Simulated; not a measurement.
# SnPd2Tb, PBE: a self-consistent calculation at fixed positions

Program: an electronic-structure code (development build), plane waves with its own PAW datasets. The cell matches entry 1523488 of the Crystallography Open Database, at 1.042 times its volume per atom.

## Input

Lengths are in Å, energies in eV and positions fractional. Keys for the starting density, mixing and convergence are left out.

```yaml
crystal:
  lattice:
    - [0.0, 3.41399977, 3.41399977]
    - [3.41399977, 0.0, 3.41399977]
    - [3.41399977, 3.41399977, 0.0]
  atoms:
    - { symbol: Sn, position: [0.0, 0.0, 0.0], spin: 0.0 }
    - { symbol: Pd, position: [0.25, 0.25, 0.25], spin: 1.0 }
    - { symbol: Pd, position: [0.75, 0.75, 0.75], spin: 1.0 }
    - { symbol: Tb, position: [0.5, 0.5, 0.5], spin: 6.0 }
kpoints:
  mp_grid: { grid: [5, 5, 5], shift: [0.0, 0.0, 0.0] }
magnetization:
  spin_polarized: true
scf:
  occupations: { method: methfessel_paxton, width: 0.0227 }
hamiltonian:
  pseudopotentials: { kind: paw }
  xc: pbe
basis:
  ecutwfc: 420
```

## Result

- Free energy: -29916.8777 eV per cell, -7479.2194 eV per atom (its zero depends on the PAW datasets)
- Energy extrapolated to zero smearing: -29916.8777 eV per cell
- Valence electrons: 69
- k-points at the start of the run: 10
- Spin: collinear
- Total spin moment of the cell: about 5.9 μB

Electrons near each atom are the smooth valence density's integral over a sphere (radii in Å: Sn 1.40, Pd 1.40, Tb 1.40). The spheres may overlap, only waves up to 11 Å⁻¹ are summed, and the values aren't ionic charges. The spin moments are the program's own, from other spheres that don't overlap.

| Atom | Electrons | Spin moment, μB |
|---|---|---|
| Sn 1 | 12.27 | -0.01 |
| Pd 2 | 17.28 | 0.01 |
| Pd 3 | 17.28 | 0.01 |
| Tb 4 | 16.83 | 5.84 |

Long-wave Fourier components of the smooth valence density, as its integral over the cell times exp(-iG·r), in electrons:

| h k l | d, Å | Re | Im |
|---|---|---|---|
| 0 0 1 | 3.942 | -3.83 | 0.00 |
| 0 1 0 | 3.942 | -3.83 | 0.00 |
| 1 0 0 | 3.942 | -3.83 | 0.00 |
| 1 1 1 | 3.942 | -3.83 | 0.00 |
| 0 1 1 | 3.414 | -3.96 | 0.00 |
| 1 0 1 | 3.414 | -3.96 | 0.00 |
| 1 1 0 | 3.414 | -3.96 | 0.00 |
| 0 1 -1 | 2.414 | 35.0 | 0.00 |
| 1 0 -1 | 2.414 | 35.0 | 0.00 |
| 1 1 2 | 2.414 | 35.0 | 0.00 |
| 1 -1 0 | 2.414 | 35.0 | 0.00 |
| 1 2 1 | 2.414 | 35.0 | 0.00 |
| 2 1 1 | 2.414 | 35.0 | 0.00 |
| 0 1 2 | 2.059 | -2.50 | 0.00 |

This state isn't known to be the ground state. An open f shell has many self-consistent states, and a run often ends in a higher one.
